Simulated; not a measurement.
# Rb3F6Tl, r2SCAN: a self-consistent calculation at fixed positions

Program: an electronic-structure code (development build), plane waves with its own PAW datasets. The cell is strained, with displaced atoms. It was generated, and needn't be a real material.

## Input

Lengths are in Å, energies in eV and positions fractional. Keys for the starting density, mixing and convergence are left out.

```yaml
crystal:
  lattice:
    - [0.148525, 6.400527, -0.113492]
    - [6.463725, 0.148525, -0.046678]
    - [3.339829, 3.356473, -4.66992]
  atoms:
    - { symbol: Rb, position: [0.493365, 0.500415, 0.998493] }
    - { symbol: F, position: [0.208352, 0.213698, 0.570126] }
    - { symbol: F, position: [0.803749, 0.797133, 0.396394] }
    - { symbol: Rb, position: [0.747176, 0.235886, 0.505718] }
    - { symbol: Rb, position: [0.263085, 0.759652, 0.487041] }
    - { symbol: F, position: [0.003149, 0.293468, 0.010544] }
    - { symbol: F, position: [0.290644, 0.996367, 0.011728] }
    - { symbol: F, position: [0.987506, 0.705126, 0.01177] }
    - { symbol: F, position: [0.702795, 0.003111, 0.007968] }
    - { symbol: Tl, position: [0.006259, 0.007363, 0.993443] }
kpoints:
  mp_grid: { grid: [4, 4, 4], shift: [0.5, 0.5, 0.5] }
magnetization:
  spin_polarized: false
scf:
  occupations: { method: gaussian, width: 0.2817 }
  lower_state_search: "off"
hamiltonian:
  pseudopotentials: { kind: paw }
  xc: r2scan
basis:
  ecutwfc: 500
```

## Result

- Free energy: -26154.2003 eV per cell, -2615.4200 eV per atom (its zero depends on the PAW datasets)
- Energy extrapolated to zero smearing: -26154.2003 eV per cell
- Valence electrons: 82
- k-points at the start of the run: 32
- Spin: not polarised

Electrons near each atom are the smooth valence density's integral over a sphere (radii in Å: Rb 1.40, F 0.96, Tl 1.40). The spheres may overlap, only waves up to 11 Å⁻¹ are summed, and the values aren't ionic charges.

| Atom | Electrons |
|---|---|
| Rb 1 | 7.45 |
| F 2 | 6.81 |
| F 3 | 6.86 |
| Rb 4 | 7.50 |
| Rb 5 | 7.50 |
| F 6 | 6.84 |
| F 7 | 6.85 |
| F 8 | 6.84 |
| F 9 | 6.85 |
| Tl 10 | 12.94 |

Long-wave Fourier components of the smooth valence density, as its integral over the cell times exp(-iG·r), in electrons:

| h k l | d, Å | Re | Im |
|---|---|---|---|
| 1 0 1 | 5.333 | 16.1 | -0.48 |
| 0 1 1 | 5.314 | 16.7 | -0.40 |
| 0 1 0 | 5.248 | 17.5 | -0.55 |
| 1 0 0 | 5.161 | 16.3 | -0.48 |
| 1 1 1 | 4.651 | 8.61 | 0.55 |
| 0 0 1 | 4.587 | 18.2 | -2.69 |
| 1 -1 0 | 4.443 | 9.29 | 0.69 |
| 1 1 2 | 3.325 | 4.80 | -0.17 |
| 0 2 1 | 3.229 | 34.5 | 0.45 |
| 1 -1 1 | 3.216 | 4.73 | -0.36 |
| 1 1 0 | 3.210 | 4.49 | -0.11 |
| 2 0 1 | 3.196 | 34.3 | 0.17 |
| 1 -1 -1 | 3.167 | 5.34 | -0.18 |
| 1 2 2 | 2.820 | -5.48 | 0.96 |

This state isn't known to be the ground state.
